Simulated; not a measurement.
# Hg2I4, r2SCAN: a self-consistent calculation at fixed positions

Program: an electronic-structure code (development build), plane waves with its own PAW datasets. The cell is strained, with displaced atoms. It was generated, and needn't be a real material. It carries a charge of -1 e.

## Input

Lengths are in Å, energies in eV and positions fractional. Keys for the starting density, mixing and convergence are left out.

```yaml
crystal:
  lattice:
    - [4.379988, -0.040172, -0.037645]
    - [-0.040172, 4.36873, -0.06498]
    - [-0.106792, -0.184335, 12.749743]
  atoms:
    - { symbol: Hg, position: [0.034461, 0.976596, 0.00767] }
    - { symbol: Hg, position: [0.492571, 0.503389, 0.503993] }
    - { symbol: I, position: [0.987621, 0.483013, 0.138808] }
    - { symbol: I, position: [0.994081, 0.49905, 0.63896] }
    - { symbol: I, position: [0.481688, 0.000682, 0.363687] }
    - { symbol: I, position: [0.499781, 0.008743, 0.85754] }
kpoints:
  mp_grid: { grid: [4, 4, 2], shift: [0.0, 0.5, 0.0] }
magnetization:
  spin_polarized: false
scf:
  occupations: { method: gaussian, width: 0.0199 }
  lower_state_search: "off"
hamiltonian:
  pseudopotentials: { kind: paw }
  xc: r2scan
total_charge: -1
basis:
  ecutwfc: 500
```

## Result

- Free energy: -57762.4327 eV per cell, -9627.0721 eV per atom (its zero depends on the PAW datasets)
- Energy extrapolated to zero smearing: -57762.4318 eV per cell
- Valence electrons: 109
- k-points at the start of the run: 16
- Spin: not polarised

Electrons near each atom are the smooth valence density's integral over a sphere (radii in Å: Hg 1.40, I 1.40). The spheres may overlap, only waves up to 11 Å⁻¹ are summed, and the values aren't ionic charges.

| Atom | Electrons |
|---|---|
| Hg 1 | 18.64 |
| Hg 2 | 18.66 |
| I 3 | 15.16 |
| I 4 | 15.15 |
| I 5 | 15.15 |
| I 6 | 15.12 |

Long-wave Fourier components of the smooth valence density, as the integral over the cell of the density times exp(-iG·r), in electrons:

| h k l | d, Å | Re | Im |
|---|---|---|---|
| 0 0 1 | 12.744 | -0.48 | -0.01 |
| 0 0 2 | 6.372 | 24.9 | -2.61 |
| 1 0 0 | 4.379 | -0.32 | -4.14 |
| 0 1 0 | 4.367 | -0.09 | 0.41 |
| 0 0 3 | 4.248 | -0.85 | -2.36 |
| 0 1 -1 | 4.169 | 30.5 | 1.57 |
| 1 0 -1 | 4.164 | 31.4 | 0.16 |
| 1 0 1 | 4.119 | 29.6 | -2.76 |
| 0 1 1 | 4.094 | 29.5 | -0.17 |
| 0 1 -2 | 3.653 | 0.06 | -42.8 |
| 1 0 -2 | 3.639 | -2.55 | 42.9 |
| 1 0 2 | 3.580 | 2.09 | -49.8 |
| 0 1 2 | 3.553 | -0.75 | 47.4 |
| 0 0 4 | 3.186 | -14.0 | -4.09 |

This state isn't known to be the ground state.
